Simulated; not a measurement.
# PdBr, a composed functional: a self-consistent calculation at fixed positions

Program: an electronic-structure code (development build), plane waves with its own PAW datasets. The cell is a known structure type with other elements put in, at an estimated volume. It was generated, and needn't be a real material.

## Input

Lengths are in Å, energies in eV and positions fractional. Keys for the starting density, mixing and convergence are left out.

```yaml
crystal:
  lattice:
    - [0.0, 2.95670278, 2.95670278]
    - [2.95670278, 0.0, 2.95670278]
    - [2.95670278, 2.95670278, 0.0]
  atoms:
    - { symbol: Pd, position: [0.0, 0.0, 0.0] }
    - { symbol: Br, position: [0.25, 0.25, 0.25] }
kpoints:
  mp_grid: { grid: [5, 5, 5], shift: [0.0, 0.0, 0.0] }
magnetization:
  spin_polarized: false
scf:
  occupations: { method: gaussian, width: 0.1743 }
  lower_state_search: "off"
hamiltonian:
  pseudopotentials: { kind: paw }
  xc: { exchange: { pbe: 0.57, slater: 0.43 }, correlation: lyp }
basis:
  ecutwfc: 420
```

## Result

- Free energy: -9619.8254 eV per cell, -4809.9127 eV per atom (its zero depends on the PAW datasets)
- Energy extrapolated to zero smearing: -9619.8070 eV per cell
- Valence electrons: 25
- k-points at the start of the run: 10
- Spin: not polarised

Electrons near each atom are the smooth valence density's integral over a sphere (radii in Å: Pd 1.40, Br 1.40). The spheres may overlap, only waves up to 11 Å⁻¹ are summed, and the values aren't ionic charges.

| Atom | Electrons |
|---|---|
| Pd 1 | 17.16 |
| Br 2 | 6.14 |

Long-wave Fourier components of the smooth valence density, as its integral over the cell times exp(-iG·r), in electrons:

| h k l | d, Å | Re | Im |
|---|---|---|---|
| 0 1 0 | 3.414 | 12.7 | -3.43 |
| 1 0 0 | 3.414 | 12.7 | -3.43 |
| 1 1 1 | 3.414 | 12.7 | 3.43 |
| 0 0 1 | 3.414 | 12.7 | -3.43 |
| 0 1 1 | 2.957 | 8.80 | 0.00 |
| 1 0 1 | 2.957 | 8.80 | 0.00 |
| 1 1 0 | 2.957 | 8.80 | 0.00 |
| 1 2 1 | 2.091 | 8.90 | 0.00 |
| 2 1 1 | 2.091 | 8.90 | 0.00 |
| 0 1 -1 | 2.091 | 8.90 | 0.00 |
| 1 0 -1 | 2.091 | 8.90 | 0.00 |
| 1 1 2 | 2.091 | 8.90 | 0.00 |
| 1 -1 0 | 2.091 | 8.90 | 0.00 |
| 0 1 2 | 1.783 | 6.14 | 0.32 |

This state isn't known to be the ground state.
